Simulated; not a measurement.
# TaF3, a composed functional: a self-consistent calculation at fixed positions

Program: an electronic-structure code (development build), plane waves with its own PAW datasets. The cell is a known structure type with other elements put in, at an estimated volume, with no exact symmetry. It was generated, and needn't be a real material.

## Input

Lengths are in Å, energies in eV and positions fractional. Keys for the starting density, mixing and convergence are left out.

```yaml
crystal:
  lattice:
    - [3.88152836, -0.03263163, 0.00636175]
    - [-0.03263163, 3.86063275, 0.00110518]
    - [0.00636175, 0.00110518, 3.97786524]
  atoms:
    - { symbol: Ta, position: [0.988993, 0.010286, 0.000291] }
    - { symbol: F, position: [0.500119, 0.005025, 0.011241] }
    - { symbol: F, position: [0.998005, 0.509703, 0.957932] }
    - { symbol: F, position: [0.017178, 0.008152, 0.501546] }
kpoints:
  mp_grid: { grid: [3, 3, 3], shift: [0, 0, 0] }
magnetization:
  spin_polarized: false
scf:
  occupations: { method: fermi_dirac, width: 0.0368 }
hamiltonian:
  pseudopotentials: { kind: paw }
  xc:
    exchange: pbe
    correlation: pbe
    exx: { coeff: 0.119, omega: 0.162 }
basis:
  ecutwfc: 420
```

## Result

The hybrid ran on the mesh above. Its free energy and density were then corrected to a 5×5×5 mesh, by adding the change that a PBE run showed between the two meshes.

- Free energy: -12357.4746 eV per cell, -3089.3686 eV per atom (its zero depends on the PAW datasets)
- Valence electrons: 34
- k-points at the start of the run: 14
- Spin: not polarised

Electrons near each atom are the smooth valence density's integral over a sphere (radii in Å: Ta 1.40, F 0.96). The spheres may overlap, only waves up to 11 Å⁻¹ are summed, and the values aren't ionic charges.

| Atom | Electrons |
|---|---|
| Ta 1 | 12.17 |
| F 2 | 6.87 |
| F 3 | 6.87 |
| F 4 | 6.83 |

Long-wave Fourier components of the smooth valence density, as its integral over the cell times exp(-iG·r), in electrons:

| h k l | d, Å | Re | Im |
|---|---|---|---|
| 0 0 1 | 3.978 | 14.3 | 1.21 |
| 1 0 0 | 3.881 | 14.3 | -0.01 |
| 0 1 0 | 3.860 | 14.3 | -0.67 |
| 1 0 1 | 2.782 | 0.61 | 2.83 |
| 1 0 -1 | 2.773 | 0.66 | -0.72 |
| 0 1 1 | 2.771 | 0.85 | -1.67 |
| 0 1 -1 | 2.769 | 1.04 | 1.72 |
| 1 -1 0 | 2.760 | 0.74 | -0.03 |
| 1 1 0 | 2.714 | 0.63 | -0.37 |
| 1 -1 1 | 2.270 | -8.79 | -0.42 |
| 1 -1 -1 | 2.266 | -8.94 | 1.22 |
| 1 1 1 | 2.245 | -8.79 | 0.27 |
| 1 1 -1 | 2.239 | -8.70 | 1.90 |
| 0 0 2 | 1.989 | 14.9 | 1.35 |

This state isn't known to be the ground state.
